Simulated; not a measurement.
# O6Ba2Pb2, PBE: a self-consistent calculation at fixed positions

Program: an electronic-structure code (development build), plane waves with its own PAW datasets. The cell matches entry 1526064 of the Crystallography Open Database, at 1.033 times its volume per atom.

## Input

Lengths are in Å, energies in eV and positions fractional. Keys for the starting density, mixing and convergence are left out.

```yaml
crystal:
  lattice:
    - [0.041276, 4.286757, 4.31198]
    - [0.041276, -4.286757, 4.31198]
    - [4.282885, 0.0, -4.31198]
  atoms:
    - { symbol: O, position: [0.7235, 0.2765, 0.0] }
    - { symbol: O, position: [0.2765, 0.7235, 0.0] }
    - { symbol: Ba, position: [0.2532, 0.2532, 0.0042] }
    - { symbol: Ba, position: [0.7468, 0.7468, 0.9958] }
    - { symbol: Pb, position: [0.5, 0.0, 0.5] }
    - { symbol: Pb, position: [0.0, 0.5, 0.5] }
    - { symbol: O, position: [0.1926, 0.1926, 0.4476] }
    - { symbol: O, position: [0.8074, 0.8074, 0.5524] }
    - { symbol: O, position: [0.285, 0.715, 0.5] }
    - { symbol: O, position: [0.715, 0.285, 0.5] }
kpoints:
  mp_grid: { grid: [4, 4, 4], shift: [0.5, 0.5, 0.0] }
magnetization:
  spin_polarized: false
scf:
  occupations: { method: fermi_dirac, width: 0.014 }
  lower_state_search: "off"
hamiltonian:
  pseudopotentials: { kind: paw }
  xc: pbe
basis:
  ecutwfc: 420
```

## Result

- Free energy: -39118.4046 eV per cell, -3911.8405 eV per atom (its zero depends on the PAW datasets)
- Energy extrapolated to zero smearing: -39118.4046 eV per cell
- Valence electrons: 84
- k-points at the start of the run: 22
- Spin: not polarised

Electrons near each atom are the smooth valence density's integral over a sphere (radii in Å: O 0.95, Ba 1.40, Pb 1.40). The spheres may overlap, only waves up to 11 Å⁻¹ are summed, and the values aren't ionic charges.

| Atom | Electrons |
|---|---|
| O 1 | 5.63 |
| O 2 | 5.63 |
| Ba 3 | 7.36 |
| Ba 4 | 7.36 |
| Pb 5 | 12.19 |
| Pb 6 | 12.19 |
| O 7 | 5.62 |
| O 8 | 5.62 |
| O 9 | 5.63 |
| O 10 | 5.63 |

Long-wave Fourier components of the smooth valence density, as its integral over the cell times exp(-iG·r), in electrons:

| h k l | d, Å | Re | Im |
|---|---|---|---|
| 0 1 0 | 4.990 | -0.61 | 0.00 |
| 1 0 0 | 4.990 | -0.61 | 0.00 |
| 0 1 -1 | 4.958 | 0.31 | 0.00 |
| 1 0 -1 | 4.958 | 0.31 | 0.00 |
| 0 0 1 | 4.324 | -18.4 | 0.00 |
| 1 1 -1 | 4.312 | 18.1 | 0.00 |
| 1 -1 0 | 4.287 | -17.3 | 0.00 |
| 1 1 0 | 3.068 | -10.7 | 0.00 |
| 1 -1 1 | 3.044 | 13.0 | 0.00 |
| 1 -1 -1 | 3.044 | 13.0 | 0.00 |
| 0 2 -1 | 3.040 | -14.0 | 0.00 |
| 2 0 -1 | 3.040 | -14.0 | 0.00 |
| 1 1 -2 | 3.039 | -12.8 | 0.00 |
| 0 1 1 | 2.612 | -5.01 | 0.00 |

This state isn't known to be the ground state.
